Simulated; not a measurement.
# P4W2, r2SCAN +U with spin-orbit coupling: a self-consistent calculation at fixed positions

Program: an electronic-structure code (development build), plane waves with its own PAW datasets. The cell is strained, with displaced atoms. It was generated, and needn't be a real material.

## Input

Lengths are in Å, energies in eV and positions fractional. Keys for the starting density, mixing and convergence are left out.

```yaml
crystal:
  lattice:
    - [0.113742, 3.176405, -0.163931]
    - [4.039525, -1.435613, 0.100965]
    - [-0.539601, 1.903757, -6.554674]
  atoms:
    - { symbol: P, position: [0.153941, 0.250666, 0.976611] }
    - { symbol: P, position: [0.881507, 0.777274, 0.014075] }
    - { symbol: P, position: [0.55021, 0.795163, 0.602643] }
    - { symbol: P, position: [0.432151, 0.208639, 0.404734] }
    - { symbol: W, position: [0.895307, 0.359576, 0.696422], spin: 1, spin_axis: [-0.07881, 0.27805, -0.95733] }
    - { symbol: W, position: [0.1903, 0.673826, 0.265072], spin: 1, spin_axis: [-0.07881, 0.27805, -0.95733] }
kpoints:
  mp_grid: { grid: [6, 5, 3], shift: [0.5, 0.0, 0.0] }
magnetization:
  noncollinear: true
  spin_orbit: true
scf:
  occupations: { method: fermi_dirac }
hamiltonian:
  pseudopotentials: { kind: paw_fr }
  xc: r2scan
  hubbard:
    projectors: all-electron-ortho-atomic
    sites: [{ species: W, l: d, u_eff: 3.66 }]
basis:
  ecutwfc: 500
```

## Result

- Free energy: -23772.6999 eV per cell, -3962.1166 eV per atom (its zero depends on the PAW datasets)
- Energy extrapolated to zero smearing: -23772.6815 eV per cell
- Valence electrons: 48
- k-points at the start of the run: 90
- Spin: spinor wavefunctions, with every site's spin moment under 0.01 μB

Electrons near each atom are the smooth valence density's integral over a sphere (radii in Å: P 1.39, W 1.40). The spheres may overlap, only waves up to 11 Å⁻¹ are summed, and the values aren't ionic charges.

| Atom | Electrons |
|---|---|
| P 1 | 5.31 |
| P 2 | 5.47 |
| P 3 | 5.03 |
| P 4 | 5.14 |
| W 5 | 13.00 |
| W 6 | 12.96 |

Eigenvalues of the Hubbard occupation matrices (spin and orbital together):

- W 5 5d: 0.42 0.42 0.49 0.49 0.53 0.53 0.57 0.57 0.67 0.67
- W 6 5d: 0.42 0.42 0.49 0.49 0.51 0.51 0.56 0.57 0.69 0.70

Long-wave Fourier components of the smooth valence density, as its integral over the cell times exp(-iG·r), in electrons:

| h k l | d, Å | Re | Im |
|---|---|---|---|
| 0 0 1 | 6.444 | -3.64 | -0.26 |
| 0 1 0 | 4.067 | -8.56 | 1.07 |
| 0 1 -1 | 3.610 | -10.6 | 2.85 |
| 0 1 1 | 3.291 | 12.8 | 0.31 |
| 0 0 2 | 3.222 | -8.89 | -3.36 |
| 1 0 1 | 2.990 | -8.84 | 1.88 |
| 1 0 0 | 2.909 | 7.48 | -2.75 |
| 1 -1 1 | 2.877 | 2.37 | -0.18 |
| 1 -1 0 | 2.722 | -10.3 | 2.15 |
| 0 1 -2 | 2.661 | 7.58 | -3.77 |
| 1 0 2 | 2.550 | -0.59 | -0.05 |
| 1 -1 2 | 2.541 | 14.9 | 0.98 |
| 0 1 2 | 2.409 | 4.18 | 0.16 |
| 1 0 -1 | 2.406 | 9.55 | -2.75 |

This state isn't known to be the ground state.
